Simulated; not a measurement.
# Pt4As8, a composed functional: a self-consistent calculation at fixed positions

Program: an electronic-structure code (development build), plane waves with its own PAW datasets. The cell is a known structure type with other elements put in, at an estimated volume. It was generated, and needn't be a real material.

## Input

Lengths are in Å, energies in eV and positions fractional. Keys for the starting density, mixing and convergence are left out.

```yaml
crystal:
  lattice:
    - [6.032087, 0.0, 0.0]
    - [0.0, 6.032087, 0.0]
    - [0.0, 0.0, 6.032087]
  atoms:
    - { symbol: Pt, position: [0.0, 0.0, 0.0] }
    - { symbol: Pt, position: [0.5, 0.0, 0.5] }
    - { symbol: Pt, position: [0.5, 0.5, 0.0] }
    - { symbol: Pt, position: [0.0, 0.5, 0.5] }
    - { symbol: As, position: [0.3753, 0.3753, 0.3753] }
    - { symbol: As, position: [0.1247, 0.6247, 0.8753] }
    - { symbol: As, position: [0.8753, 0.1247, 0.6247] }
    - { symbol: As, position: [0.6247, 0.8753, 0.1247] }
    - { symbol: As, position: [0.6247, 0.6247, 0.6247] }
    - { symbol: As, position: [0.8753, 0.3753, 0.1247] }
    - { symbol: As, position: [0.1247, 0.8753, 0.3753] }
    - { symbol: As, position: [0.3753, 0.1247, 0.8753] }
kpoints:
  mp_grid: { grid: [3, 3, 3], shift: [0.0, 0.0, 0.0] }
magnetization:
  spin_polarized: false
scf:
  occupations: { method: fermi_dirac, width: 0.0224 }
  lower_state_search: "off"
hamiltonian:
  pseudopotentials: { kind: paw }
  xc: { exchange: { rpw86: 0.27, b88: 0.73 }, correlation: lyp }
basis:
  ecutwfc: 420
```

## Result

- Free energy: -89222.0221 eV per cell, -7435.1685 eV per atom (its zero depends on the PAW datasets)
- Energy extrapolated to zero smearing: -89222.0221 eV per cell
- Valence electrons: 192
- k-points at the start of the run: 4
- Spin: not polarised

Electrons near each atom are the smooth valence density's integral over a sphere (radii in Å: Pt 1.40, As 1.40). The spheres may overlap, only waves up to 11 Å⁻¹ are summed, and the values aren't ionic charges.

| Atom | Electrons |
|---|---|
| Pt 1 | 17.26 |
| Pt 2 | 17.26 |
| Pt 3 | 17.26 |
| Pt 4 | 17.26 |
| As 5 | 14.24 |
| As 6 | 14.24 |
| As 7 | 14.24 |
| As 8 | 14.24 |
| As 9 | 14.24 |
| As 10 | 14.24 |
| As 11 | 14.24 |
| As 12 | 14.24 |

Long-wave Fourier components of the smooth valence density, as its integral over the cell times exp(-iG·r), in electrons:

| h k l | d, Å | Re | Im |
|---|---|---|---|
| 1 1 1 | 3.483 | 17.7 | 0.00 |
| 1 1 -1 | 3.483 | 17.7 | 0.00 |
| 1 -1 1 | 3.483 | 17.7 | 0.00 |
| 1 -1 -1 | 3.483 | 17.7 | 0.00 |
| 0 0 2 | 3.016 | 44.1 | 0.00 |
| 0 2 0 | 3.016 | 44.1 | 0.00 |
| 2 0 0 | 3.016 | 44.1 | 0.00 |
| 0 2 1 | 2.698 | 52.6 | 0.00 |
| 0 2 -1 | 2.698 | -52.6 | 0.00 |
| 1 0 2 | 2.698 | 52.6 | 0.00 |
| 1 0 -2 | 2.698 | -52.6 | 0.00 |
| 2 1 0 | 2.698 | 52.6 | 0.00 |
| 2 -1 0 | 2.698 | -52.6 | 0.00 |
| 1 1 2 | 2.463 | -34.8 | 0.00 |

This state isn't known to be the ground state.
